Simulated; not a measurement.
# Rb2LiNaF6, r2SCAN: a self-consistent calculation at fixed positions

Program: an electronic-structure code (development build), plane waves with its own PAW datasets. The cell is a known structure type with other elements put in, then strained and with its atoms displaced. It was generated, and needn't be a real material.

## Input

Lengths are in Å, energies in eV and positions fractional. Keys for the starting density, mixing and convergence are left out.

```yaml
crystal:
  lattice:
    - [0.107242, 4.369924, 4.328478]
    - [4.362109, 0.086356, 4.349364]
    - [4.341472, 4.370173, 0.106993]
  atoms:
    - { symbol: Rb, position: [0.239761, 0.253831, 0.253114] }
    - { symbol: Rb, position: [0.725185, 0.767083, 0.774606] }
    - { symbol: Li, position: [0.053369, 0.014475, 0.958051] }
    - { symbol: Na, position: [0.496443, 0.470205, 0.507497] }
    - { symbol: F, position: [0.872068, 0.202342, 0.181187] }
    - { symbol: F, position: [0.205839, 0.738081, 0.243279] }
    - { symbol: F, position: [0.245612, 0.748634, 0.755719] }
    - { symbol: F, position: [0.813737, 0.216153, 0.758849] }
    - { symbol: F, position: [0.236515, 0.201943, 0.785693] }
    - { symbol: F, position: [0.759419, 0.746378, 0.253777] }
kpoints:
  mp_grid: { grid: [4, 4, 4], shift: [0.5, 0.0, 0.5] }
magnetization:
  spin_polarized: false
scf:
  occupations: { method: methfessel_paxton, width: 0.052 }
  lower_state_search: "off"
hamiltonian:
  pseudopotentials: { kind: paw }
  xc: r2scan
total_charge: 1
basis:
  ecutwfc: 500
```

## Result

- Free energy: -13112.3678 eV per cell, -1311.2368 eV per atom (its zero depends on the PAW datasets)
- Energy extrapolated to zero smearing: -13112.3655 eV per cell
- Valence electrons: 71
- k-points at the start of the run: 32
- Spin: not polarised

Electrons near each atom are the smooth valence density's integral over a sphere (radii in Å: Rb 1.40, Li 1.40, Na 1.40, F 0.96). The spheres may overlap, only waves up to 11 Å⁻¹ are summed, and the values aren't ionic charges.

| Atom | Electrons |
|---|---|
| Rb 1 | 7.44 |
| Rb 2 | 7.43 |
| Li 3 | 5.22 |
| Na 4 | 8.30 |
| F 5 | 6.50 |
| F 6 | 6.51 |
| F 7 | 6.51 |
| F 8 | 6.51 |
| F 9 | 6.59 |
| F 10 | 6.47 |

Long-wave Fourier components of the smooth valence density, as its integral over the cell times exp(-iG·r), in electrons:

| h k l | d, Å | Re | Im |
|---|---|---|---|
| 1 1 1 | 5.085 | -0.93 | -1.17 |
| 0 1 0 | 4.952 | -0.27 | -0.97 |
| 0 0 1 | 4.919 | 0.22 | 1.37 |
| 1 0 0 | 4.919 | 3.75 | -3.11 |
| 1 0 1 | 4.326 | 10.8 | -3.32 |
| 0 1 1 | 4.296 | 12.0 | 1.37 |
| 1 1 0 | 4.283 | 9.27 | -3.62 |
| 1 2 1 | 3.079 | 5.98 | -0.54 |
| 1 1 2 | 3.079 | 7.31 | -3.60 |
| 2 1 1 | 3.074 | 6.69 | -3.73 |
| 1 -1 0 | 3.019 | 9.55 | 5.02 |
| 0 1 -1 | 3.014 | 6.71 | -4.04 |
| 1 0 -1 | 2.990 | 8.66 | 3.71 |
| 2 1 2 | 2.640 | -11.4 | -1.03 |

This state isn't known to be the ground state.
